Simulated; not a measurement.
# Ga4Sc2, a composed functional: a self-consistent calculation at fixed positions

Program: an electronic-structure code (development build), plane waves with its own PAW datasets. The cell is strained, with displaced atoms. It was generated, and needn't be a real material.

## Input

Lengths are in Å, energies in eV and positions fractional. Keys for the starting density, mixing and convergence are left out.

```yaml
crystal:
  lattice:
    - [-0.015145, 4.014401, 0.070427]
    - [6.628976, -2.031795, 0.062342]
    - [-0.062183, -0.072901, -4.293824]
  atoms:
    - { symbol: Ga, position: [0.167518, 0.389549, 0.556731] }
    - { symbol: Ga, position: [0.807224, 0.60408, 0.471169] }
    - { symbol: Sc, position: [0.352213, 0.718669, 0.035043] }
    - { symbol: Sc, position: [0.627758, 0.2471, 0.002967] }
    - { symbol: Ga, position: [0.497096, 0.993289, 0.50511] }
    - { symbol: Ga, position: [0.016241, 0.009633, 0.991255] }
kpoints:
  mp_grid: { grid: [5, 3, 4], shift: [0.0, 0.0, 0.0] }
magnetization:
  spin_polarized: false
scf:
  occupations: { method: tetrahedron }
  lower_state_search: "off"
hamiltonian:
  pseudopotentials: { kind: paw }
  xc:
    exchange: { pbe: { weight: 1.0, kappa: 1.258, mu: 0.1528 } }
    correlation: pbesol
basis:
  ecutwfc: 420
```

## Result

- Free energy: -19284.3937 eV per cell, -3214.0656 eV per atom (its zero depends on the PAW datasets)
- Valence electrons: 74
- k-points at the start of the run: 31
- Spin: not polarised

Electrons near each atom are the smooth valence density's integral over a sphere (radii in Å: Ga 1.40, Sc 1.40). The spheres may overlap, only waves up to 11 Å⁻¹ are summed, and the values aren't ionic charges.

| Atom | Electrons |
|---|---|
| Ga 1 | 12.08 |
| Ga 2 | 12.08 |
| Sc 3 | 9.56 |
| Sc 4 | 9.71 |
| Ga 5 | 12.01 |
| Ga 6 | 12.13 |

Long-wave Fourier components of the smooth valence density, as its integral over the cell times exp(-iG·r), in electrons:

| h k l | d, Å | Re | Im |
|---|---|---|---|
| 0 1 0 | 6.619 | 3.48 | -0.79 |
| 0 0 1 | 4.290 | -4.44 | 0.80 |
| 1 -1 0 | 3.849 | -5.92 | 0.57 |
| 1 0 0 | 3.831 | -1.21 | -1.15 |
| 0 1 -1 | 3.650 | 9.00 | -1.29 |
| 0 1 1 | 3.553 | 18.4 | -1.44 |
| 0 2 0 | 3.310 | 10.1 | -3.10 |
| 1 -2 0 | 2.981 | -4.80 | -1.26 |
| 1 1 0 | 2.957 | -6.30 | -1.90 |
| 1 0 -1 | 2.919 | -0.62 | -4.16 |
| 1 -1 -1 | 2.901 | 8.95 | -1.40 |
| 1 -1 1 | 2.830 | 1.67 | 1.08 |
| 1 0 1 | 2.800 | 5.93 | -0.02 |
| 0 2 -1 | 2.659 | -9.54 | -5.95 |

This state isn't known to be the ground state.
